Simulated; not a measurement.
# F2O2KAm, r2SCAN: a self-consistent calculation at fixed positions

Program: an electronic-structure code (development build), plane waves with its own PAW datasets. The cell matches entry 4124620 of the Crystallography Open Database, at 1.018 times its volume per atom.

## Input

Lengths are in Å, energies in eV and positions fractional. Keys for the starting density, mixing and convergence are left out.

```yaml
crystal:
  lattice:
    - [1.320053, -4.032736, 0.0]
    - [0.0, 2.232415, -3.608578]
    - [5.499953, 4.032736, 0.0]
  atoms:
    - { symbol: F, position: [0.356, 0.644, 0.068] }
    - { symbol: F, position: [0.644, 0.356, 0.932] }
    - { symbol: O, position: [0.102, 0.898, 0.306] }
    - { symbol: O, position: [0.898, 0.102, 0.694] }
    - { symbol: K, position: [0.5, 0.5, 0.5] }
    - { symbol: Am, position: [0.0, 0.0, 0.0] }
kpoints:
  mp_grid: { grid: [5, 5, 3], shift: [0.0, 0.0, 0.5] }
magnetization:
  spin_polarized: false
scf:
  occupations: { method: fermi_dirac }
  lower_state_search: standard
hamiltonian:
  pseudopotentials: { kind: paw }
  xc: r2scan
basis:
  ecutwfc: 500
```

## Result

- Free energy: -19923.9003 eV per cell, -3320.6500 eV per atom (its zero depends on the PAW datasets)
- Energy extrapolated to zero smearing: -19923.8923 eV per cell
- Valence electrons: 52
- k-points at the start of the run: 24
- Spin: not polarised

Electrons near each atom are the smooth valence density's integral over a sphere (radii in Å: F 0.96, O 0.95, K 1.40, Am 1.40). The spheres may overlap, only waves up to 11 Å⁻¹ are summed, and the values aren't ionic charges.

| Atom | Electrons |
|---|---|
| F 1 | 6.74 |
| F 2 | 6.74 |
| O 3 | 5.64 |
| O 4 | 5.64 |
| K 5 | 7.86 |
| Am 6 | 14.67 |

Long-wave Fourier components of the smooth valence density, as the integral over the cell of the density times exp(-iG·r), in electrons:

| h k l | d, Å | Re | Im |
|---|---|---|---|
| 0 0 1 | 6.365 | 14.6 | 0.00 |
| 0 1 0 | 3.609 | 4.83 | 0.00 |
| 1 0 0 | 3.609 | 4.83 | 0.00 |
| 1 -1 -1 | 3.609 | 4.84 | 0.00 |
| 0 1 1 | 3.429 | 15.4 | 0.00 |
| 1 0 -1 | 3.429 | 15.4 | 0.00 |
| 1 -1 0 | 3.429 | 15.4 | 0.00 |
| 0 0 2 | 3.182 | 14.6 | 0.00 |
| 0 1 -1 | 2.912 | -3.88 | 0.00 |
| 1 -1 -2 | 2.912 | -3.89 | 0.00 |
| 1 0 1 | 2.912 | -3.88 | 0.00 |
| 0 1 2 | 2.648 | -3.43 | 0.00 |
| 1 0 -2 | 2.648 | -3.43 | 0.00 |
| 1 -1 1 | 2.648 | -3.40 | 0.00 |

This state isn't known to be the ground state.
